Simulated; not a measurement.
# Mn2F2Br2, PBE: a self-consistent calculation at fixed positions

Program: an electronic-structure code (development build), plane waves with its own PAW datasets. The cell is a known structure type with other elements put in, at an estimated volume. It was generated, and needn't be a real material.

## Input

Lengths are in Å, energies in eV and positions fractional. Keys for the starting density, mixing and convergence are left out.

```yaml
crystal:
  lattice:
    - [3.813733, 0.0, 0.0]
    - [0.0, 3.511615, 0.0]
    - [0.0, 0.0, 8.589207]
  atoms:
    - { symbol: Mn, position: [0.25, 0.75, 0.1108] }
    - { symbol: Mn, position: [0.75, 0.25, 0.8892] }
    - { symbol: F, position: [0.25, 0.25, 0.945] }
    - { symbol: F, position: [0.75, 0.75, 0.055] }
    - { symbol: Br, position: [0.25, 0.25, 0.328] }
    - { symbol: Br, position: [0.75, 0.75, 0.672] }
kpoints:
  mp_grid: { grid: [5, 5, 2], shift: [0.5, 0.5, 0.5] }
magnetization:
  spin_polarized: false
scf:
  occupations: { method: fermi_dirac }
  lower_state_search: "off"
hamiltonian:
  pseudopotentials: { kind: paw }
  xc: pbe
basis:
  ecutwfc: 420
```

## Result

- Free energy: -14978.4791 eV per cell, -2496.4132 eV per atom (its zero depends on the PAW datasets)
- Energy extrapolated to zero smearing: -14978.2831 eV per cell
- Valence electrons: 58
- k-points at the start of the run: 9
- Spin: not polarised

Electrons near each atom are the smooth valence density's integral over a sphere (radii in Å: Mn 1.40, F 0.96, Br 1.40). The spheres may overlap, only waves up to 11 Å⁻¹ are summed, and the values aren't ionic charges.

| Atom | Electrons |
|---|---|
| Mn 1 | 14.48 |
| Mn 2 | 14.48 |
| F 3 | 6.74 |
| F 4 | 6.74 |
| Br 5 | 6.03 |
| Br 6 | 6.03 |

Long-wave Fourier components of the smooth valence density, as its integral over the cell times exp(-iG·r), in electrons:

| h k l | d, Å | Re | Im |
|---|---|---|---|
| 0 0 1 | 8.589 | 28.5 | 0.00 |
| 0 0 2 | 4.295 | 8.51 | 0.00 |
| 1 0 1 | 3.486 | -16.9 | 0.00 |
| 1 0 -1 | 3.486 | 16.9 | 0.00 |
| 0 1 1 | 3.250 | 11.9 | 0.00 |
| 0 1 -1 | 3.250 | -11.9 | 0.00 |
| 0 0 3 | 2.863 | 0.43 | 0.00 |
| 1 0 2 | 2.852 | -9.06 | 0.00 |
| 1 0 -2 | 2.852 | 9.06 | 0.00 |
| 0 1 2 | 2.719 | 29.5 | 0.00 |
| 0 1 -2 | 2.719 | -29.5 | 0.00 |
| 1 1 0 | 2.583 | 4.96 | 0.00 |
| 1 -1 0 | 2.583 | -4.96 | 0.00 |
| 1 1 1 | 2.474 | 6.64 | 0.00 |

This state isn't known to be the ground state.
